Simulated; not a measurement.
# Nd3Rh6Ge6, r2SCAN: a self-consistent calculation at fixed positions

Program: an electronic-structure code (development build), plane waves with its own PAW datasets. The cell is a slab in vacuum. It was generated, and needn't be a real material.

## Input

Lengths are in Å, energies in eV and positions fractional. Keys for the starting density, mixing and convergence are left out.

```yaml
crystal:
  lattice:
    - [5.939691, 0.0, 0.0]
    - [1.382343, 3.931178, 0.0]
    - [0.0, 0.0, 27.71999753]
  atoms:
    - { symbol: Nd, position: [0.055597, 0.9523, 0.30663783] }
    - { symbol: Nd, position: [0.322593, 0.823085, 0.44281057] }
    - { symbol: Nd, position: [0.596392, 0.682045, 0.58653044] }
    - { symbol: Rh, position: [0.635849, 0.698262, 0.33683405] }
    - { symbol: Rh, position: [0.90191, 0.555853, 0.47698927] }
    - { symbol: Rh, position: [0.199069, 0.412507, 0.616856] }
    - { symbol: Rh, position: [0.754757, 0.149014, 0.41539528] }
    - { symbol: Rh, position: [0.045548, 0.955579, 0.54927723] }
    - { symbol: Rh, position: [0.321281, 0.802534, 0.69336217] }
    - { symbol: Ge, position: [0.40267, 0.290524, 0.35222787] }
    - { symbol: Ge, position: [0.69536, 0.140312, 0.49979237] }
    - { symbol: Ge, position: [0.979928, 0.024326, 0.64245365] }
    - { symbol: Ge, position: [0.971272, 0.510602, 0.38559731] }
    - { symbol: Ge, position: [0.25256, 0.359854, 0.53189133] }
    - { symbol: Ge, position: [0.541919, 0.186783, 0.67868145] }
kpoints:
  mp_grid: { grid: [3, 5, 1], shift: [0.0, 0.5, 0.0] }
magnetization:
  spin_polarized: false
scf:
  occupations: { method: cold, width: 0.1257 }
  lower_state_search: standard
hamiltonian:
  pseudopotentials: { kind: paw }
  xc: r2scan
efield:
  axis: 3
  dipole_correction: true
  amplitude: -0.017
basis:
  ecutwfc: 500
```

## Result

- Free energy: -86343.6778 eV per cell, -5756.2452 eV per atom (its zero depends on the PAW datasets)
- Energy extrapolated to zero smearing: -86343.6444 eV per cell
- Valence electrons: 228
- k-points at the start of the run: 8
- Spin: not polarised

Electrons near each atom are the smooth valence density's integral over a sphere (radii in Å: Nd 1.40, Rh 1.40, Ge 1.40). The spheres may overlap, only waves up to 11 Å⁻¹ are summed, and the values aren't ionic charges.

| Atom | Electrons |
|---|---|
| Nd 1 | 11.52 |
| Nd 2 | 11.44 |
| Nd 3 | 11.46 |
| Rh 4 | 16.32 |
| Rh 5 | 16.43 |
| Rh 6 | 16.41 |
| Rh 7 | 16.41 |
| Rh 8 | 16.44 |
| Rh 9 | 16.20 |
| Ge 10 | 13.16 |
| Ge 11 | 13.47 |
| Ge 12 | 13.14 |
| Ge 13 | 13.41 |
| Ge 14 | 13.46 |
| Ge 15 | 13.02 |

Long-wave Fourier components of the smooth valence density, as its integral over the cell times exp(-iG·r), in electrons:

| h k l | d, Å | Re | Im |
|---|---|---|---|
| 0 0 1 | 27.720 | -165 | 2.04 |
| 0 0 2 | 13.860 | 37.9 | 0.15 |
| 0 0 3 | 9.240 | 42.4 | -3.71 |
| 0 0 4 | 6.930 | -31.4 | 1.88 |
| 1 0 0 | 5.603 | 9.48 | -5.01 |
| 0 0 5 | 5.544 | -18.2 | 5.83 |
| 1 0 1 | 5.492 | 10.8 | -7.60 |
| 1 0 -1 | 5.492 | -40.0 | 3.37 |
| 1 0 2 | 5.195 | -9.17 | 11.2 |
| 1 0 -2 | 5.195 | 54.3 | 16.0 |
| 1 0 3 | 4.791 | 0.56 | 0.17 |
| 1 0 -3 | 4.791 | -40.0 | -27.7 |
| 0 0 6 | 4.620 | 36.6 | -11.2 |
| 1 0 4 | 4.357 | -4.64 | -6.36 |

This state isn't known to be the ground state.
